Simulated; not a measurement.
# Pb6Zr2Se8, a composed functional: a self-consistent calculation at fixed positions

Program: an electronic-structure code (development build), plane waves with its own PAW datasets. The cell is a slab in vacuum. It was generated, and needn't be a real material.

## Input

Lengths are in Å, energies in eV and positions fractional. Keys for the starting density, mixing and convergence are left out.

```yaml
crystal:
  lattice:
    - [7.245999, 0.0, 0.0]
    - [0.385015, 8.758541, 0.0]
    - [0.0, 0.0, 23.18329044]
  atoms:
    - { symbol: Pb, position: [0.077157, 0.200059, 0.63089497] }
    - { symbol: Pb, position: [0.616559, 0.940469, 0.62659484] }
    - { symbol: Pb, position: [0.893224, 0.424295, 0.46052653] }
    - { symbol: Pb, position: [0.895804, 0.88564, 0.47488462] }
    - { symbol: Pb, position: [0.333935, 0.199464, 0.46136806] }
    - { symbol: Pb, position: [0.456294, 0.707126, 0.4619081] }
    - { symbol: Zr, position: [0.091297, 0.686049, 0.63335662] }
    - { symbol: Zr, position: [0.580189, 0.436805, 0.61495406] }
    - { symbol: Se, position: [0.050084, 0.146691, 0.36712126] }
    - { symbol: Se, position: [0.764418, 0.657985, 0.55789702] }
    - { symbol: Se, position: [0.299091, 0.450774, 0.55660714] }
    - { symbol: Se, position: [0.556995, 0.955507, 0.36664338] }
    - { symbol: Se, position: [0.595569, 0.388293, 0.38184378] }
    - { symbol: Se, position: [0.248285, 0.88672, 0.55151988] }
    - { symbol: Se, position: [0.779492, 0.239703, 0.56893016] }
    - { symbol: Se, position: [0.088891, 0.723254, 0.38024386] }
kpoints:
  mp_grid: { grid: [3, 2, 1], shift: [0.5, 0.5, 0.0] }
magnetization:
  spin_polarized: false
scf:
  occupations: { method: fermi_dirac }
  lower_state_search: "off"
hamiltonian:
  pseudopotentials: { kind: paw }
  xc: { exchange: { pbe: 0.43, b88: 0.57 }, correlation: pbe }
efield:
  axis: 3
  dipole_correction: true
basis:
  ecutwfc: 420
```

## Result

- Free energy: -123772.8459 eV per cell, -7735.8029 eV per atom (its zero depends on the PAW datasets)
- Energy extrapolated to zero smearing: -123772.5049 eV per cell
- Valence electrons: 236
- k-points at the start of the run: 3
- Spin: not polarised

Electrons near each atom are the smooth valence density's integral over a sphere (radii in Å: Pb 1.40, Zr 1.40, Se 1.40). The spheres may overlap, only waves up to 11 Å⁻¹ are summed, and the values aren't ionic charges.

| Atom | Electrons |
|---|---|
| Pb 1 | 11.92 |
| Pb 2 | 11.84 |
| Pb 3 | 11.85 |
| Pb 4 | 11.83 |
| Pb 5 | 11.81 |
| Pb 6 | 11.82 |
| Zr 7 | 9.69 |
| Zr 8 | 10.08 |
| Se 9 | 14.61 |
| Se 10 | 15.00 |
| Se 11 | 15.06 |
| Se 12 | 14.60 |
| Se 13 | 14.71 |
| Se 14 | 14.89 |
| Se 15 | 15.15 |
| Se 16 | 14.68 |

Long-wave Fourier components of the smooth valence density, as its integral over the cell times exp(-iG·r), in electrons:

| h k l | d, Å | Re | Im |
|---|---|---|---|
| 0 0 1 | 23.183 | -193 | 1.97 |
| 0 0 2 | 11.592 | 91.7 | -5.86 |
| 0 1 0 | 8.758 | -0.08 | 1.17 |
| 0 1 1 | 8.193 | 3.02 | -12.0 |
| 0 1 -1 | 8.193 | 5.26 | 6.20 |
| 0 0 3 | 7.728 | 10.6 | 12.8 |
| 1 0 0 | 7.239 | 2.98 | 4.54 |
| 0 1 2 | 6.988 | -11.3 | 19.6 |
| 0 1 -2 | 6.988 | -13.3 | -5.53 |
| 1 0 1 | 6.910 | -3.52 | -1.65 |
| 1 0 -1 | 6.910 | 0.62 | -5.51 |
| 1 0 2 | 6.140 | 2.36 | -0.72 |
| 1 0 -2 | 6.140 | -5.41 | 2.41 |
| 0 0 4 | 5.796 | -63.7 | -20.9 |

This state isn't known to be the ground state.
